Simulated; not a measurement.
# BCH3, PBE: a self-consistent calculation at fixed positions

Program: an electronic-structure code (development build), plane waves with its own PAW datasets. The system is an isolated atom, molecule or cluster in a periodic box.

## Input

Lengths are in Å, energies in eV and positions fractional. Keys for the starting density, mixing and convergence are left out.

```yaml
crystal:
  lattice:
    - [10.924908, 0.0, 0.0]
    - [0.0, 11.50764, 0.0]
    - [0.0, 0.0, 10.371187]
  atoms:
    - { symbol: B, position: [0.508730284, 0.573128596, 0.501180384] }
    - { symbol: C, position: [0.556407289, 0.456887799, 0.565672214], spin: 2.0 }
    - { symbol: H, position: [0.578931723, 0.620191463, 0.434327786] }
    - { symbol: H, position: [0.421068277, 0.605193913, 0.50930889] }
    - { symbol: H, position: [0.527441119, 0.379808537, 0.501637612] }
kpoints:
  mp_grid: { grid: [1, 1, 1], shift: [0.0, 0.0, 0.0] }
magnetization:
  spin_polarized: true
scf:
  occupations: { method: fermi_dirac, width: 0.0888 }
hamiltonian:
  pseudopotentials: { kind: paw }
  xc: pbe
basis:
  ecutwfc: 420
```

## Result

- Free energy: -449.6004 eV per cell, -89.9201 eV per atom (its zero depends on the PAW datasets)
- Energy extrapolated to zero smearing: -449.6004 eV per cell
- Valence electrons: 10
- k-points at the start of the run: 1
- Spin: collinear, with every site's spin moment under 0.01 μB

Electrons near each atom are the smooth valence density's integral over a sphere (radii in Å: B 1.15, C 1.06, H 0.66). The spheres may overlap, only waves up to 11 Å⁻¹ are summed, and the values aren't ionic charges.

| Atom | Electrons |
|---|---|
| B 1 | 3.52 |
| C 2 | 3.63 |
| H 3 | 0.78 |
| H 4 | 0.91 |
| H 5 | 0.78 |

Long-wave Fourier components of the smooth valence density, as its integral over the cell times exp(-iG·r), in electrons:

| h k l | d, Å | Re | Im |
|---|---|---|---|
| 0 1 0 | 11.508 | -8.44 | 0.83 |
| 1 0 0 | 10.925 | -9.03 | 1.71 |
| 0 0 1 | 10.371 | -9.03 | 1.33 |
| 1 1 0 | 7.923 | 8.02 | -2.22 |
| 1 -1 0 | 7.923 | 7.25 | -0.79 |
| 0 1 1 | 7.704 | 8.28 | -2.13 |
| 0 1 -1 | 7.704 | 6.94 | 0.46 |
| 1 0 1 | 7.522 | 7.80 | -2.62 |
| 1 0 -1 | 7.522 | 8.56 | -0.26 |
| 1 1 1 | 6.296 | -7.45 | 3.43 |
| 1 1 -1 | 6.296 | -7.05 | 0.53 |
| 1 -1 1 | 6.296 | -5.57 | 1.39 |
| 1 -1 -1 | 6.296 | -7.52 | -0.30 |
| 0 2 0 | 5.754 | 4.76 | -1.03 |

This state isn't known to be the ground state.
